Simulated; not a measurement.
# AgBiSe2, PBE: a self-consistent calculation at fixed positions

Program: an electronic-structure code (development build), plane waves with its own PAW datasets. The cell is strained, with displaced atoms. It was generated, and needn't be a real material.

## Input

Lengths are in Å, energies in eV and positions fractional. Keys for the starting density, mixing and convergence are left out.

```yaml
crystal:
  lattice:
    - [1.240798, -3.996169, 5.7e-05]
    - [6.4e-05, 2.190795, -3.565041]
    - [5.814255, 3.996178, -0.000179]
  atoms:
    - { symbol: Ag, position: [0.986972, 0.984472, 0.980348] }
    - { symbol: Bi, position: [0.522927, 0.465241, 0.485342] }
    - { symbol: Se, position: [0.186208, 0.678209, 0.781362] }
    - { symbol: Se, position: [0.737366, 0.190297, 0.231692] }
kpoints:
  mp_grid: { grid: [5, 5, 3], shift: [0.0, 0.0, 0.5] }
magnetization:
  spin_polarized: false
scf:
  occupations: { method: fermi_dirac }
  lower_state_search: "off"
hamiltonian:
  pseudopotentials: { kind: paw }
  xc: pbe
basis:
  ecutwfc: 420
```

## Result

- Free energy: -30926.1029 eV per cell, -7731.5257 eV per atom (its zero depends on the PAW datasets)
- Energy extrapolated to zero smearing: -30926.0964 eV per cell
- Valence electrons: 66
- k-points at the start of the run: 38
- Spin: not polarised

Electrons near each atom are the smooth valence density's integral over a sphere (radii in Å: Ag 1.40, Bi 1.40, Se 1.40). The spheres may overlap, only waves up to 11 Å⁻¹ are summed, and the values aren't ionic charges.

| Atom | Electrons |
|---|---|
| Ag 1 | 17.97 |
| Bi 2 | 12.63 |
| Se 3 | 15.00 |
| Se 4 | 14.96 |

Long-wave Fourier components of the smooth valence density, as the integral over the cell of the density times exp(-iG·r), in electrons:

| h k l | d, Å | Re | Im |
|---|---|---|---|
| 0 0 1 | 6.628 | 9.01 | 0.81 |
| 1 -1 -1 | 3.565 | -0.88 | 2.93 |
| 1 0 0 | 3.565 | 8.68 | 3.34 |
| 0 1 0 | 3.565 | 4.21 | -1.01 |
| 0 1 1 | 3.405 | 0.08 | -2.77 |
| 1 -1 0 | 3.405 | -0.96 | 0.66 |
| 1 0 -1 | 3.405 | 0.88 | -8.84 |
| 0 0 2 | 3.314 | -0.40 | 6.71 |
| 1 -1 -2 | 2.928 | 37.9 | -8.97 |
| 1 0 1 | 2.928 | 40.7 | 6.38 |
| 0 1 -1 | 2.928 | 38.9 | 9.85 |
| 0 1 2 | 2.679 | -0.55 | -0.57 |
| 1 0 -2 | 2.679 | -3.75 | -2.59 |
| 1 -1 1 | 2.679 | 4.25 | 3.22 |

This state isn't known to be the ground state.
